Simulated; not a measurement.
# O6B2Sc2, r2SCAN: a self-consistent calculation at fixed positions

Program: an electronic-structure code (development build), plane waves with its own PAW datasets. The cell is strained, with displaced atoms. It was generated, and needn't be a real material.

## Input

Lengths are in Å, energies in eV and positions fractional. Keys for the starting density, mixing and convergence are left out.

```yaml
crystal:
  lattice:
    - [4.651072, -0.004855, 0.031505]
    - [-2.32974, 4.042479, -0.06056]
    - [-2.29318, 1.293674, 4.963877]
  atoms:
    - { symbol: O, position: [0.968115, 0.761651, 0.756584] }
    - { symbol: O, position: [0.246801, 0.457105, 0.757013] }
    - { symbol: O, position: [0.536555, 0.047599, 0.74956] }
    - { symbol: O, position: [0.034478, 0.245146, 0.25515] }
    - { symbol: O, position: [0.761104, 0.550507, 0.251871] }
    - { symbol: O, position: [0.457102, 0.955964, 0.251095] }
    - { symbol: B, position: [0.241478, 0.741545, 0.752761] }
    - { symbol: B, position: [0.744855, 0.251294, 0.240651] }
    - { symbol: Sc, position: [0.005262, 0.012818, 0.993063] }
    - { symbol: Sc, position: [0.497981, 0.490338, 0.498631] }
kpoints:
  mp_grid: { grid: [5, 5, 4], shift: [0.0, 0.0, 0.0] }
magnetization:
  spin_polarized: false
scf:
  occupations: { method: tetrahedron }
  lower_state_search: "off"
hamiltonian:
  pseudopotentials: { kind: paw }
  xc: r2scan
basis:
  ecutwfc: 500
```

## Result

- Free energy: -8022.4333 eV per cell, -802.2433 eV per atom (its zero depends on the PAW datasets)
- Valence electrons: 64
- k-points at the start of the run: 51
- Spin: not polarised

Electrons near each atom are the smooth valence density's integral over a sphere (radii in Å: O 0.95, B 1.15, Sc 1.40). The spheres may overlap, only waves up to 11 Å⁻¹ are summed, and the values aren't ionic charges.

| Atom | Electrons |
|---|---|
| O 1 | 6.03 |
| O 2 | 6.03 |
| O 3 | 5.96 |
| O 4 | 6.03 |
| O 5 | 5.97 |
| O 6 | 5.98 |
| B 7 | 5.65 |
| B 8 | 5.58 |
| Sc 9 | 10.17 |
| Sc 10 | 10.02 |

Long-wave Fourier components of the smooth valence density, as the integral over the cell of the density times exp(-iG·r), in electrons:

| h k l | d, Å | Re | Im |
|---|---|---|---|
| 0 0 1 | 4.993 | 0.33 | 0.27 |
| 0 1 0 | 3.922 | 0.48 | -0.95 |
| 1 0 0 | 3.890 | 0.61 | -0.63 |
| 1 -1 -1 | 3.873 | -0.29 | 0.22 |
| 1 -1 0 | 3.586 | 6.34 | -0.35 |
| 1 0 -1 | 3.546 | 5.92 | -0.51 |
| 0 1 1 | 3.523 | 6.80 | 0.53 |
| 0 1 -1 | 2.777 | 17.2 | -0.24 |
| 1 0 1 | 2.743 | 18.3 | -0.12 |
| 1 -1 -2 | 2.714 | 17.8 | -0.64 |
| 0 0 2 | 2.497 | -15.1 | 1.56 |
| 1 -1 1 | 2.432 | 0.28 | 0.72 |
| 1 0 -2 | 2.403 | -0.83 | -0.93 |
| 0 1 2 | 2.381 | -0.48 | -0.80 |

This state isn't known to be the ground state.
